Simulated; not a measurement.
# Ba2BeOsO6, r2SCAN: a self-consistent calculation at fixed positions

Program: an electronic-structure code (development build), plane waves with its own PAW datasets. The cell is a slab in vacuum. It was generated, and needn't be a real material.

## Input

Lengths are in Å, energies in eV and positions fractional. Keys for the starting density, mixing and convergence are left out.

```yaml
crystal:
  lattice:
    - [5.694695, 0.0, 0.0]
    - [0.032588, -5.761357, 0.0]
    - [0.0, 0.0, 14.373387]
  atoms:
    - { symbol: Ba, position: [0.888125, 0.619074, 0.07624] }
    - { symbol: Ba, position: [0.372466, 0.116396, 0.074132] }
    - { symbol: Be, position: [0.884345, 0.113061, 0.218719] }
    - { symbol: Os, position: [0.371398, 0.622518, 0.212086] }
    - { symbol: O, position: [0.873316, 0.113357, 0.058713] }
    - { symbol: O, position: [0.130701, 0.866166, 0.21643] }
    - { symbol: O, position: [0.384019, 0.606372, 0.085245] }
    - { symbol: O, position: [0.612355, 0.392425, 0.215783] }
    - { symbol: O, position: [0.629654, 0.848774, 0.215529] }
    - { symbol: O, position: [0.161982, 0.37636, 0.220698] }
kpoints:
  mp_grid: { grid: [3, 3, 1], shift: [0.5, 0.0, 0.0] }
magnetization:
  spin_polarized: true
scf:
  occupations: { method: fermi_dirac, width: 0.0607 }
hamiltonian:
  pseudopotentials: { kind: paw }
  xc: r2scan
basis:
  ecutwfc: 500
```

## Result

- Free energy: -26831.3762 eV per cell, -2683.1376 eV per atom (its zero depends on the PAW datasets)
- Energy extrapolated to zero smearing: -26831.3701 eV per cell
- Valence electrons: 74
- k-points at the start of the run: 5
- Spin: collinear
- Total spin moment of the cell: about 2.0 μB

Electrons near each atom are the smooth valence density's integral over a sphere (radii in Å: Ba 1.40, Be 1.31, Os 1.40, O 0.95). The spheres may overlap, only waves up to 11 Å⁻¹ are summed, and the values aren't ionic charges. The spin moments are the program's own, from other spheres that don't overlap.

| Atom | Electrons | Spin moment, μB |
|---|---|---|
| Ba 1 | 7.35 | 0.01 |
| Ba 2 | 7.34 | 0.01 |
| Be 3 | 1.16 | 0.00 |
| Os 4 | 15.61 | 0.72 |
| O 5 | 5.52 | 0.05 |
| O 6 | 5.65 | 0.11 |
| O 7 | 5.75 | 0.12 |
| O 8 | 5.66 | 0.15 |
| O 9 | 5.62 | 0.12 |
| O 10 | 5.68 | 0.12 |

Long-wave Fourier components of the smooth valence density, as its integral over the cell times exp(-iG·r), in electrons:

| h k l | d, Å | Re | Im |
|---|---|---|---|
| 0 0 1 | 14.373 | 36.3 | -54.2 |
| 0 0 2 | 7.187 | -18.6 | -38.5 |
| 0 1 0 | 5.761 | -9.79 | 9.44 |
| 1 0 0 | 5.695 | -9.17 | -9.84 |
| 0 1 1 | 5.348 | 8.06 | 12.0 |
| 0 1 -1 | 5.348 | -11.5 | -8.39 |
| 1 0 1 | 5.294 | -11.7 | 7.69 |
| 1 0 -1 | 5.294 | 8.29 | -11.4 |
| 0 0 3 | 4.791 | -17.0 | 4.77 |
| 0 1 2 | 4.495 | 14.4 | -4.17 |
| 0 1 -2 | 4.495 | 4.56 | -14.0 |
| 1 0 2 | 4.463 | 4.28 | 13.9 |
| 1 0 -2 | 4.463 | 13.6 | 4.33 |
| 1 1 0 | 4.062 | 12.0 | 1.57 |

This state isn't known to be the ground state.
